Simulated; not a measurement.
# Cr4Si2O8, a composed functional: a self-consistent calculation at fixed positions

Program: an electronic-structure code (development build), plane waves with its own PAW datasets. The cell is a slab in vacuum. It was generated, and needn't be a real material.

## Input

Lengths are in Å, energies in eV and positions fractional. Keys for the starting density, mixing and convergence are left out.

```yaml
crystal:
  lattice:
    - [5.663823, 0.0, 0.0]
    - [2.750715, 4.961572, 0.0]
    - [0.0, 0.0, 21.7650104]
  atoms:
    - { symbol: Cr, position: [0.433547, 0.52967, 0.48060205] }
    - { symbol: Cr, position: [0.721105, 0.819433, 0.48046214] }
    - { symbol: Cr, position: [0.201628, 0.83369, 0.60880215] }
    - { symbol: Cr, position: [0.926102, 0.540063, 0.60813618] }
    - { symbol: Si, position: [0.076018, 0.174049, 0.48020391] }
    - { symbol: Si, position: [0.565767, 0.191231, 0.60946492] }
    - { symbol: O, position: [0.352274, 0.110281, 0.44128809] }
    - { symbol: O, position: [0.010825, 0.452015, 0.51949788] }
    - { symbol: O, position: [0.134993, 0.905276, 0.51805081] }
    - { symbol: O, position: [0.805524, 0.236755, 0.44138083] }
    - { symbol: O, position: [0.80974, 0.728827, 0.39140732] }
    - { symbol: O, position: [0.62595, 0.912888, 0.56930591] }
    - { symbol: O, position: [0.502219, 0.455736, 0.56864073] }
    - { symbol: O, position: [0.360612, 0.604666, 0.39053508] }
kpoints:
  mp_grid: { grid: [4, 4, 1], shift: [0.5, 0.0, 0.0] }
magnetization:
  spin_polarized: false
scf:
  occupations: { method: fermi_dirac }
  lower_state_search: "off"
hamiltonian:
  pseudopotentials: { kind: paw }
  xc: { exchange: { pbe: 0.9, rpbe: 0.1 }, correlation: pbe }
efield:
  axis: 3
  dipole_correction: true
  amplitude: -0.065
basis:
  ecutwfc: 420
```

## Result

- Free energy: -19312.5672 eV per cell, -1379.4691 eV per atom (its zero depends on the PAW datasets)
- Energy extrapolated to zero smearing: -19312.2480 eV per cell
- Valence electrons: 112
- k-points at the start of the run: 8
- Spin: not polarised

Electrons near each atom are the smooth valence density's integral over a sphere (radii in Å: Cr 1.40, Si 1.40, O 0.95). The spheres may overlap, only waves up to 11 Å⁻¹ are summed, and the values aren't ionic charges.

| Atom | Electrons |
|---|---|
| Cr 1 | 13.27 |
| Cr 2 | 13.24 |
| Cr 3 | 12.96 |
| Cr 4 | 13.00 |
| Si 5 | 6.98 |
| Si 6 | 4.74 |
| O 7 | 5.67 |
| O 8 | 5.78 |
| O 9 | 5.81 |
| O 10 | 5.69 |
| O 11 | 5.23 |
| O 12 | 5.76 |
| O 13 | 5.82 |
| O 14 | 5.23 |

Long-wave Fourier components of the smooth valence density, as its integral over the cell times exp(-iG·r), in electrons:

| h k l | d, Å | Re | Im |
|---|---|---|---|
| 0 0 1 | 21.765 | -98.9 | 10.5 |
| 0 0 2 | 10.883 | 65.6 | -14.6 |
| 0 0 3 | 7.255 | -26.9 | 9.96 |
| 0 0 4 | 5.441 | -2.30 | 1.06 |
| 0 1 0 | 4.962 | -11.6 | 23.8 |
| 1 0 0 | 4.954 | -1.97 | 1.82 |
| 1 1 0 | 4.884 | 0.09 | 0.60 |
| 0 1 1 | 4.838 | 5.80 | -20.9 |
| 0 1 -1 | 4.838 | 13.6 | -18.8 |
| 1 0 1 | 4.830 | 6.79 | 5.07 |
| 1 0 -1 | 4.830 | -0.26 | -9.72 |
| 1 1 1 | 4.766 | 1.62 | -0.47 |
| 1 1 -1 | 4.766 | -1.69 | -0.45 |
| 0 1 2 | 4.514 | 1.84 | 12.1 |

This state isn't known to be the ground state.
